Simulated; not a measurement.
# RbF3V, HSE06: a self-consistent calculation at fixed positions

Program: an electronic-structure code (development build), plane waves with its own PAW datasets. The cell is strained, with displaced atoms. It was generated, and needn't be a real material.

## Input

Lengths are in Å, energies in eV and positions fractional. Keys for the starting density, mixing and convergence are left out.

```yaml
crystal:
  lattice:
    - [4.175964, 0.122821, -0.177096]
    - [0.122821, 4.28783, -0.080495]
    - [-0.177096, -0.080495, 4.189671]
  atoms:
    - { symbol: Rb, position: [0.026497, 0.98511, 0.027453], spin: 0.0 }
    - { symbol: F, position: [0.572567, 0.477882, 0.00025], spin: 0.0 }
    - { symbol: F, position: [0.034774, 0.43573, 0.513886], spin: 0.0 }
    - { symbol: F, position: [0.466346, 0.99374, 0.509158], spin: 0.0 }
    - { symbol: V, position: [0.546435, 0.422985, 0.467713], spin: 2.0 }
kpoints:
  mp_grid: { grid: [4, 4, 4], shift: [0, 0, 0] }
magnetization:
  spin_polarized: true
scf:
  occupations: { method: fermi_dirac }
hamiltonian:
  pseudopotentials: { kind: paw }
  xc: hse06
basis:
  ecutwfc: 420
```

## Result

- Free energy: -8611.3663 eV per cell, -1722.2733 eV per atom (its zero depends on the PAW datasets)
- Energy extrapolated to zero smearing: -8611.3663 eV per cell
- Valence electrons: 43
- k-points at the start of the run: 36
- Spin: collinear
- Total spin moment of the cell: about 3.0 μB

Electrons near each atom are the smooth valence density's integral over a sphere (radii in Å: Rb 1.40, F 0.96, V 1.40). The spheres may overlap, only waves up to 11 Å⁻¹ are summed, and the values aren't ionic charges. The spin moments are the program's own, from other spheres that don't overlap.

| Atom | Electrons | Spin moment, μB |
|---|---|---|
| Rb 1 | 7.50 | 0.01 |
| F 2 | 6.77 | 0.02 |
| F 3 | 6.77 | 0.02 |
| F 4 | 6.79 | 0.03 |
| V 5 | 12.32 | 2.11 |

Long-wave Fourier components of the smooth valence density, as its integral over the cell times exp(-iG·r), in electrons:

| h k l | d, Å | Re | Im |
|---|---|---|---|
| 0 1 0 | 4.280 | -8.79 | -7.28 |
| 0 0 1 | 4.176 | -10.3 | -2.11 |
| 1 0 0 | 4.160 | -9.47 | 1.99 |
| 1 0 -1 | 3.078 | 6.60 | 0.67 |
| 1 1 0 | 3.070 | 7.03 | -2.86 |
| 0 1 -1 | 3.042 | 6.07 | 4.80 |
| 0 1 1 | 2.939 | 4.69 | 6.02 |
| 1 -1 0 | 2.904 | 4.38 | -7.60 |
| 1 0 1 | 2.832 | 7.03 | 2.84 |
| 1 1 -1 | 2.582 | 10.3 | 1.75 |
| 1 -1 -1 | 2.424 | 11.9 | 1.63 |
| 1 1 1 | 2.378 | 10.2 | -3.54 |
| 1 -1 1 | 2.346 | 8.81 | -2.54 |
| 0 2 0 | 2.140 | 17.2 | 10.2 |

This state isn't known to be the ground state. A hybrid can settle in a wrong state on a partly filled d or f shell, so these values are doubtful.
